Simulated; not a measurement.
# O6Co2La2, PBE: a self-consistent calculation at fixed positions

Program: an electronic-structure code (development build), plane waves with its own PAW datasets. The cell is a known structure type with other elements put in, at an estimated volume. It was generated, and needn't be a real material.

## Input

Lengths are in Å, energies in eV and positions fractional. Keys for the starting density, mixing and convergence are left out.

```yaml
crystal:
  lattice:
    - [3.849563, 3.849563, 0.0]
    - [3.849563, -3.849563, 0.0]
    - [0.0, 0.0, 3.849563]
  atoms:
    - { symbol: O, position: [0.0, 0.5, 0.0] }
    - { symbol: O, position: [0.5, 0.0, 0.0] }
    - { symbol: O, position: [0.25, 0.75, 0.5] }
    - { symbol: O, position: [0.75, 0.25, 0.5] }
    - { symbol: O, position: [0.25, 0.25, 0.5] }
    - { symbol: O, position: [0.75, 0.75, 0.5] }
    - { symbol: Co, position: [0.0, 0.5, 0.5], spin: 3.0 }
    - { symbol: Co, position: [0.5, 0.0, 0.5], spin: 3.0 }
    - { symbol: La, position: [0.0, 0.0, 0.0] }
    - { symbol: La, position: [0.5, 0.5, 0.0] }
kpoints:
  mp_grid: { grid: [4, 4, 5], shift: [0.5, 0.5, 0.0] }
magnetization:
  spin_polarized: true
scf:
  occupations: { method: fermi_dirac, width: 0.0804 }
hamiltonian:
  pseudopotentials: { kind: paw }
  xc: pbe
basis:
  ecutwfc: 420
```

## Result

- Free energy: -26164.1700 eV per cell, -2616.4170 eV per atom (its zero depends on the PAW datasets)
- Energy extrapolated to zero smearing: -26164.0804 eV per cell
- Valence electrons: 92
- k-points at the start of the run: 9
- Spin: collinear
- Total spin moment of the cell: about 3.1 μB

Electrons near each atom are the smooth valence density's integral over a sphere (radii in Å: O 0.95, Co 1.39, La 1.40). The spheres may overlap, only waves up to 11 Å⁻¹ are summed, and the values aren't ionic charges. The spin moments are the program's own, from other spheres that don't overlap.

| Atom | Electrons | Spin moment, μB |
|---|---|---|
| O 1 | 5.69 | 0.02 |
| O 2 | 5.69 | 0.02 |
| O 3 | 5.69 | 0.04 |
| O 4 | 5.69 | 0.04 |
| O 5 | 5.69 | 0.04 |
| O 6 | 5.69 | 0.04 |
| Co 7 | 17.76 | 1.34 |
| Co 8 | 17.76 | 1.34 |
| La 9 | 8.06 | 0.00 |
| La 10 | 8.06 | 0.00 |

Long-wave Fourier components of the smooth valence density, as its integral over the cell times exp(-iG·r), in electrons:

| h k l | d, Å | Re | Im |
|---|---|---|---|
| 0 0 1 | 3.850 | -26.4 | 0.00 |
| 1 1 0 | 3.850 | -26.4 | 0.00 |
| 1 -1 0 | 3.850 | -26.4 | 0.00 |
| 0 2 0 | 2.722 | 21.9 | 0.00 |
| 1 1 1 | 2.722 | 21.9 | 0.00 |
| 1 1 -1 | 2.722 | 21.9 | 0.00 |
| 1 -1 1 | 2.722 | 21.9 | 0.00 |
| 1 -1 -1 | 2.722 | 21.9 | 0.00 |
| 2 0 0 | 2.722 | 21.9 | 0.00 |
| 0 2 1 | 2.223 | 4.09 | 0.00 |
| 0 2 -1 | 2.223 | 4.09 | 0.00 |
| 2 0 1 | 2.223 | 4.09 | 0.00 |
| 2 0 -1 | 2.223 | 4.09 | 0.00 |
| 0 0 2 | 1.925 | 37.9 | 0.00 |

This state isn't known to be the ground state.
